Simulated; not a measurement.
# Mn3O3S3, HSE06: a self-consistent calculation at fixed positions

Program: an electronic-structure code (development build), plane waves with its own PAW datasets. The cell is a known structure type with other elements put in, at an estimated volume. It was generated, and needn't be a real material.

## Input

Lengths are in Å, energies in eV and positions fractional. Keys for the starting density, mixing and convergence are left out.

```yaml
crystal:
  lattice:
    - [6.266158, 0.0, 0.0]
    - [-3.133079, 5.426655, 0.0]
    - [0.0, 0.0, 3.590329]
  atoms:
    - { symbol: Mn, position: [0.58, 0.0, 0.5] }
    - { symbol: Mn, position: [0.42, 0.42, 0.5] }
    - { symbol: Mn, position: [0.0, 0.58, 0.5] }
    - { symbol: O, position: [0.255, 0.0, 0.0] }
    - { symbol: O, position: [0.745, 0.745, 0.0] }
    - { symbol: O, position: [0.0, 0.255, 0.0] }
    - { symbol: S, position: [0.0, 0.0, 0.5] }
    - { symbol: S, position: [0.3333, 0.6667, 0.0] }
    - { symbol: S, position: [0.6667, 0.3333, 0.0] }
kpoints:
  mp_grid: { grid: [2, 2, 3], shift: [0, 0, 0] }
magnetization:
  spin_polarized: false
scf:
  occupations: { method: fermi_dirac }
hamiltonian:
  pseudopotentials: { kind: paw }
  xc: hse06
basis:
  ecutwfc: 420
```

## Result

The hybrid ran on the mesh above. Its free energy and density were then corrected to a 4×4×5 mesh, by adding the change that a PBE run showed between the two meshes.

- Free energy: -16079.2969 eV per cell, -1786.5885 eV per atom (its zero depends on the PAW datasets)
- Valence electrons: 81
- k-points at the start of the run: 6
- Spin: not polarised

Electrons near each atom are the smooth valence density's integral over a sphere (radii in Å: Mn 1.40, O 0.95, S 1.32). The spheres may overlap, only waves up to 11 Å⁻¹ are summed, and the values aren't ionic charges.

| Atom | Electrons |
|---|---|
| Mn 1 | 13.92 |
| Mn 2 | 13.92 |
| Mn 3 | 13.92 |
| O 4 | 5.42 |
| O 5 | 5.41 |
| O 6 | 5.42 |
| S 7 | 4.94 |
| S 8 | 5.26 |
| S 9 | 5.26 |

Long-wave Fourier components of the smooth valence density, as its integral over the cell times exp(-iG·r), in electrons:

| h k l | d, Å | Re | Im |
|---|---|---|---|
| 0 1 0 | 5.427 | -4.71 | 0.00 |
| 1 0 0 | 5.427 | -4.71 | 0.00 |
| 1 -1 0 | 5.427 | -4.72 | 0.00 |
| 0 0 1 | 3.590 | -16.0 | 0.00 |
| 1 1 0 | 3.133 | -9.53 | 9.77 |
| 1 -2 0 | 3.133 | -9.53 | 9.77 |
| 2 -1 0 | 3.133 | -9.53 | -9.77 |
| 0 1 1 | 2.994 | 6.87 | 0.00 |
| 0 1 -1 | 2.994 | 6.87 | 0.00 |
| 1 0 1 | 2.994 | 6.87 | 0.00 |
| 1 0 -1 | 2.994 | 6.87 | 0.00 |
| 1 -1 1 | 2.994 | 6.86 | 0.00 |
| 1 -1 -1 | 2.994 | 6.86 | 0.00 |
| 0 2 0 | 2.713 | 15.7 | 0.00 |

This state isn't known to be the ground state.
